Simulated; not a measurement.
# Li4H4Rh, a composed functional: a self-consistent calculation at fixed positions

Program: an electronic-structure code (development build), plane waves with its own PAW datasets. The cell is a slab in vacuum. It was generated, and needn't be a real material.

## Input

Lengths are in Å, energies in eV and positions fractional. Keys for the starting density, mixing and convergence are left out.

```yaml
crystal:
  lattice:
    - [4.958044, 0.0, 0.0]
    - [0.850824, -4.89304, 0.0]
    - [0.0, 0.0, 19.92755281]
  atoms:
    - { symbol: Li, position: [0.733486, 0.335078, 0.49187107] }
    - { symbol: Li, position: [0.203841, 0.410906, 0.4265451] }
    - { symbol: Li, position: [0.478132, 0.901821, 0.45953809] }
    - { symbol: Li, position: [0.034833, 0.790084, 0.51944611] }
    - { symbol: H, position: [0.601286, 0.023238, 0.55117598] }
    - { symbol: H, position: [0.822123, 0.701048, 0.44299775] }
    - { symbol: H, position: [0.912901, 0.504254, 0.5734549] }
    - { symbol: H, position: [0.401042, 0.51888, 0.50692137] }
    - { symbol: Rh, position: [0.264376, 0.261647, 0.56475767] }
kpoints:
  mp_grid: { grid: [4, 4, 1], shift: [0.0, 0.5, 0.0] }
magnetization:
  spin_polarized: false
scf:
  occupations: { method: fermi_dirac }
  lower_state_search: "off"
hamiltonian:
  pseudopotentials: { kind: paw }
  xc: { exchange: pbe, correlation: vwn5 }
efield:
  axis: 3
  dipole_correction: true
basis:
  ecutwfc: 420
```

## Result

- Free energy: -7348.9882 eV per cell, -816.5542 eV per atom (its zero depends on the PAW datasets)
- Energy extrapolated to zero smearing: -7348.9202 eV per cell
- Valence electrons: 33
- k-points at the start of the run: 8
- Spin: not polarised

Electrons near each atom are the smooth valence density's integral over a sphere (radii in Å: Li 1.40, H 0.66, Rh 1.40). The spheres may overlap, only waves up to 11 Å⁻¹ are summed, and the values aren't ionic charges.

| Atom | Electrons |
|---|---|
| Li 1 | 2.70 |
| Li 2 | 2.50 |
| Li 3 | 2.65 |
| Li 4 | 2.67 |
| H 5 | 0.64 |
| H 6 | 0.65 |
| H 7 | 0.63 |
| H 8 | 0.66 |
| Rh 9 | 15.96 |

Long-wave Fourier components of the smooth valence density, as its integral over the cell times exp(-iG·r), in electrons:

| h k l | d, Å | Re | Im |
|---|---|---|---|
| 0 0 1 | 19.928 | -30.6 | 5.35 |
| 0 0 2 | 9.964 | 23.9 | -9.56 |
| 0 0 3 | 6.643 | -14.9 | 11.7 |
| 0 0 4 | 4.982 | 5.51 | -11.6 |
| 0 1 0 | 4.893 | -2.93 | -12.7 |
| 1 0 0 | 4.885 | -1.08 | -13.2 |
| 0 1 1 | 4.752 | 7.94 | 11.4 |
| 0 1 -1 | 4.752 | -2.71 | 11.5 |
| 1 0 1 | 4.744 | 5.61 | 11.9 |
| 1 0 -1 | 4.744 | -3.49 | 12.0 |
| 0 1 2 | 4.392 | -11.3 | -8.04 |
| 0 1 -2 | 4.392 | 7.73 | -8.09 |
| 1 0 2 | 4.386 | -9.18 | -8.35 |
| 1 0 -2 | 4.386 | 7.19 | -8.36 |

This state isn't known to be the ground state.
